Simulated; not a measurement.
# N4Be4Ca2, PBE: a self-consistent calculation at fixed positions

Program: an electronic-structure code (development build), plane waves with its own PAW datasets. The cell is strained, with displaced atoms. It was generated, and needn't be a real material.

## Input

Lengths are in Å, energies in eV and positions fractional. Keys for the starting density, mixing and convergence are left out.

```yaml
crystal:
  lattice:
    - [-2.831377, 2.856986, 3.524441]
    - [2.825721, -2.823466, 3.492772]
    - [2.841469, 2.833558, -3.497344]
  atoms:
    - { symbol: "N", position: [0.324613, 0.816109, 0.153544] }
    - { symbol: "N", position: [0.831999, 0.673886, 0.506289] }
    - { symbol: "N", position: [0.684713, 0.168321, 0.840873] }
    - { symbol: "N", position: [0.169285, 0.326291, 0.49776] }
    - { symbol: Be, position: [0.875577, 0.371445, 0.250876] }
    - { symbol: Be, position: [0.372994, 0.11338, 0.502485] }
    - { symbol: Be, position: [0.115766, 0.629378, 0.749888] }
    - { symbol: Be, position: [0.619838, 0.878647, 0.503362] }
    - { symbol: Ca, position: [0.24328, 0.230333, 0.993464] }
    - { symbol: Ca, position: [0.746355, 0.747643, 0.001415] }
kpoints:
  mp_grid: { grid: [4, 4, 5], shift: [0.5, 0.0, 0.0] }
magnetization:
  spin_polarized: false
scf:
  occupations: { method: fermi_dirac }
  lower_state_search: "off"
hamiltonian:
  pseudopotentials: { kind: paw }
  xc: pbe
basis:
  ecutwfc: 420
```

## Result

- Free energy: -5551.3481 eV per cell, -555.1348 eV per atom (its zero depends on the PAW datasets)
- Energy extrapolated to zero smearing: -5551.3481 eV per cell
- Valence electrons: 48
- k-points at the start of the run: 40
- Spin: not polarised

Electrons near each atom are the smooth valence density's integral over a sphere (radii in Å: N 1.02, Be 1.31, Ca 1.40). The spheres may overlap, only waves up to 11 Å⁻¹ are summed, and the values aren't ionic charges.

| Atom | Electrons |
|---|---|
| N 1 | 5.01 |
| N 2 | 5.01 |
| N 3 | 5.03 |
| N 4 | 4.98 |
| Be 5 | 3.51 |
| Be 6 | 3.43 |
| Be 7 | 3.64 |
| Be 8 | 3.71 |
| Ca 9 | 8.49 |
| Ca 10 | 8.48 |

Long-wave Fourier components of the smooth valence density, as the integral over the cell of the density times exp(-iG·r), in electrons:

| h k l | d, Å | Re | Im |
|---|---|---|---|
| 1 0 0 | 4.441 | 0.75 | 0.10 |
| 1 0 -1 | 4.412 | 0.29 | -0.24 |
| 0 1 0 | 4.405 | 0.78 | 0.29 |
| 0 1 -1 | 4.399 | 0.31 | -0.12 |
| 0 0 1 | 4.023 | 8.16 | 0.45 |
| 1 -1 0 | 4.008 | 8.03 | 0.10 |
| 1 1 -1 | 3.509 | 6.44 | -0.87 |
| 1 -1 1 | 2.845 | 3.40 | 0.07 |
| 1 -1 -1 | 2.834 | 3.23 | -0.24 |
| 1 1 0 | 2.651 | -13.2 | -0.94 |
| 2 0 -1 | 2.650 | -13.7 | -0.06 |
| 1 1 -2 | 2.637 | -14.0 | -0.95 |
| 0 2 -1 | 2.630 | -13.5 | -1.67 |
| 1 0 1 | 2.400 | -7.39 | 0.11 |

This state isn't known to be the ground state.
